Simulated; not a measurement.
# Lu2Bi4O8Br2, r2SCAN: a self-consistent calculation at fixed positions

Program: an electronic-structure code (development build), plane waves with its own PAW datasets. The cell is a slab in vacuum. It was generated, and needn't be a real material.

## Input

Lengths are in Å, energies in eV and positions fractional. Keys for the starting density, mixing and convergence are left out.

```yaml
crystal:
  lattice:
    - [3.818475, 0.0, 0.0]
    - [0.011957, 3.730168, 0.0]
    - [0.0, 0.0, 34.31071404]
  atoms:
    - { symbol: Lu, position: [0.09125, 0.989339, 0.44633861] }
    - { symbol: Lu, position: [0.179681, 0.020625, 0.71196112] }
    - { symbol: Bi, position: [0.648869, 0.485134, 0.37375826] }
    - { symbol: Bi, position: [0.613903, 0.585664, 0.63695881] }
    - { symbol: Bi, position: [0.447571, 0.613279, 0.24773603] }
    - { symbol: Bi, position: [0.582016, 0.52695, 0.5134118] }
    - { symbol: O, position: [0.53516, 0.025209, 0.40823262] }
    - { symbol: O, position: [0.607978, 0.00417, 0.66528594] }
    - { symbol: O, position: [0.097961, 0.495974, 0.40714837] }
    - { symbol: O, position: [0.216557, 0.548618, 0.67034806] }
    - { symbol: O, position: [0.552014, 0.081699, 0.48267991] }
    - { symbol: O, position: [0.705525, 0.012278, 0.75226397] }
    - { symbol: O, position: [0.077589, 0.501842, 0.48921033] }
    - { symbol: O, position: [0.142838, 0.468043, 0.74483488] }
    - { symbol: Br, position: [0.987431, 0.012507, 0.31700435] }
    - { symbol: Br, position: [0.006721, 0.985596, 0.56859002] }
kpoints:
  mp_grid: { grid: [5, 5, 1], shift: [0.0, 0.0, 0.0] }
magnetization:
  spin_polarized: false
scf:
  occupations: { method: cold, width: 0.0914 }
hamiltonian:
  pseudopotentials: { kind: paw }
  xc: r2scan
efield:
  axis: 3
  dipole_correction: true
  amplitude: -0.263
basis:
  ecutwfc: 500
```

## Result

- Free energy: -89266.0434 eV per cell, -5579.1277 eV per atom (its zero depends on the PAW datasets)
- Energy extrapolated to zero smearing: -89266.0429 eV per cell
- Valence electrons: 172
- k-points at the start of the run: 13
- Spin: not polarised

Electrons near each atom are the smooth valence density's integral over a sphere (radii in Å: Lu 1.40, Bi 1.40, O 0.95, Br 1.40). The spheres may overlap, only waves up to 11 Å⁻¹ are summed, and the values aren't ionic charges.

| Atom | Electrons |
|---|---|
| Lu 1 | 23.07 |
| Lu 2 | 23.05 |
| Bi 3 | 12.85 |
| Bi 4 | 13.38 |
| Bi 5 | 12.56 |
| Bi 6 | 13.10 |
| O 7 | 5.77 |
| O 8 | 5.89 |
| O 9 | 5.78 |
| O 10 | 5.83 |
| O 11 | 5.86 |
| O 12 | 5.31 |
| O 13 | 5.84 |
| O 14 | 5.45 |
| Br 15 | 6.11 |
| Br 16 | 6.15 |

Long-wave Fourier components of the smooth valence density, as its integral over the cell times exp(-iG·r), in electrons:

| h k l | d, Å | Re | Im |
|---|---|---|---|
| 0 0 1 | 34.311 | -101 | 14.4 |
| 0 0 2 | 17.155 | -6.85 | 3.93 |
| 0 0 3 | 11.437 | 18.0 | -41.6 |
| 0 0 4 | 8.578 | 25.9 | 52.5 |
| 0 0 5 | 6.862 | -22.9 | -22.3 |
| 0 0 6 | 5.718 | -9.29 | -8.88 |
| 0 0 7 | 4.902 | 5.68 | 6.74 |
| 0 0 8 | 4.289 | 15.3 | 7.67 |
| 1 0 0 | 3.818 | -0.08 | -15.6 |
| 0 0 9 | 3.812 | -7.18 | -2.17 |
| 1 0 1 | 3.795 | 7.47 | 10.5 |
| 1 0 -1 | 3.795 | -14.1 | -4.57 |
| 0 1 0 | 3.730 | 11.5 | 7.26 |
| 1 0 2 | 3.727 | 3.60 | 22.8 |

This state isn't known to be the ground state.
